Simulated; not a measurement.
# Hg3Ge2S8K2, r2SCAN: a self-consistent calculation at fixed positions

Program: an electronic-structure code (development build), plane waves with its own PAW datasets. The cell is strained, with displaced atoms. It was generated, and needn't be a real material.

## Input

Lengths are in Å, energies in eV and positions fractional. Keys for the starting density, mixing and convergence are left out.

```yaml
crystal:
  lattice:
    - [4.749898, 4.201257, 0.005164]
    - [4.775338, -4.230452, 0.013599]
    - [0.756749, 0.007341, -9.628342]
  atoms:
    - { symbol: Hg, position: [0.634828, 0.359882, 0.497241] }
    - { symbol: Hg, position: [0.144587, 0.83133, 0.50457] }
    - { symbol: Hg, position: [0.507321, 0.513936, 0.994993] }
    - { symbol: Ge, position: [0.122, 0.437851, 0.264213] }
    - { symbol: Ge, position: [0.550423, 0.905673, 0.716963] }
    - { symbol: S, position: [0.216511, 0.271675, 0.45218] }
    - { symbol: S, position: [0.721206, 0.790861, 0.53035] }
    - { symbol: S, position: [0.225557, 0.281689, 0.078182] }
    - { symbol: S, position: [0.729546, 0.742718, 0.914775] }
    - { symbol: S, position: [0.738649, 0.412094, 0.253889] }
    - { symbol: S, position: [0.592106, 0.21421, 0.749558] }
    - { symbol: S, position: [0.154479, 0.749445, 0.256189] }
    - { symbol: S, position: [0.256755, 0.823302, 0.746903] }
    - { symbol: K, position: [0.624419, 0.914194, 0.23727] }
    - { symbol: K, position: [0.068445, 0.366601, 0.773567] }
kpoints:
  mp_grid: { grid: [3, 3, 2], shift: [0.5, 0.0, 0.5] }
magnetization:
  spin_polarized: false
scf:
  occupations: { method: fermi_dirac }
  lower_state_search: "off"
hamiltonian:
  pseudopotentials: { kind: paw }
  xc: r2scan
basis:
  ecutwfc: 500
```

## Result

- Free energy: -60428.9067 eV per cell, -4028.5938 eV per atom (its zero depends on the PAW datasets)
- Energy extrapolated to zero smearing: -60428.9067 eV per cell
- Valence electrons: 154
- k-points at the start of the run: 9
- Spin: not polarised

Electrons near each atom are the smooth valence density's integral over a sphere (radii in Å: Hg 1.40, Ge 1.40, S 1.32, K 1.40). The spheres may overlap, only waves up to 11 Å⁻¹ are summed, and the values aren't ionic charges.

| Atom | Electrons |
|---|---|
| Hg 1 | 18.53 |
| Hg 2 | 18.54 |
| Hg 3 | 18.68 |
| Ge 4 | 13.67 |
| Ge 5 | 13.81 |
| S 6 | 5.40 |
| S 7 | 5.40 |
| S 8 | 5.40 |
| S 9 | 5.43 |
| S 10 | 5.32 |
| S 11 | 5.49 |
| S 12 | 5.55 |
| S 13 | 5.58 |
| K 14 | 7.82 |
| K 15 | 7.82 |

Long-wave Fourier components of the smooth valence density, as its integral over the cell times exp(-iG·r), in electrons:

| h k l | d, Å | Re | Im |
|---|---|---|---|
| 0 0 1 | 9.630 | -22.6 | 0.09 |
| 0 1 0 | 6.325 | -21.6 | 5.79 |
| 1 0 0 | 6.286 | -21.5 | -3.77 |
| 0 1 1 | 5.411 | -24.3 | 15.9 |
| 1 0 1 | 5.394 | -21.3 | -14.7 |
| 0 1 -1 | 5.171 | -9.83 | -19.4 |
| 1 0 -1 | 5.143 | -6.62 | 16.9 |
| 0 0 2 | 4.815 | 8.15 | 0.37 |
| 1 1 0 | 4.749 | 7.55 | 1.22 |
| 1 1 1 | 4.394 | -4.58 | -4.98 |
| 1 -1 0 | 4.216 | -4.36 | -2.81 |
| 1 1 -1 | 4.136 | -21.4 | -5.68 |
| 0 1 2 | 3.926 | -12.8 | -8.42 |
| 1 0 2 | 3.922 | -13.1 | 9.77 |

This state isn't known to be the ground state.
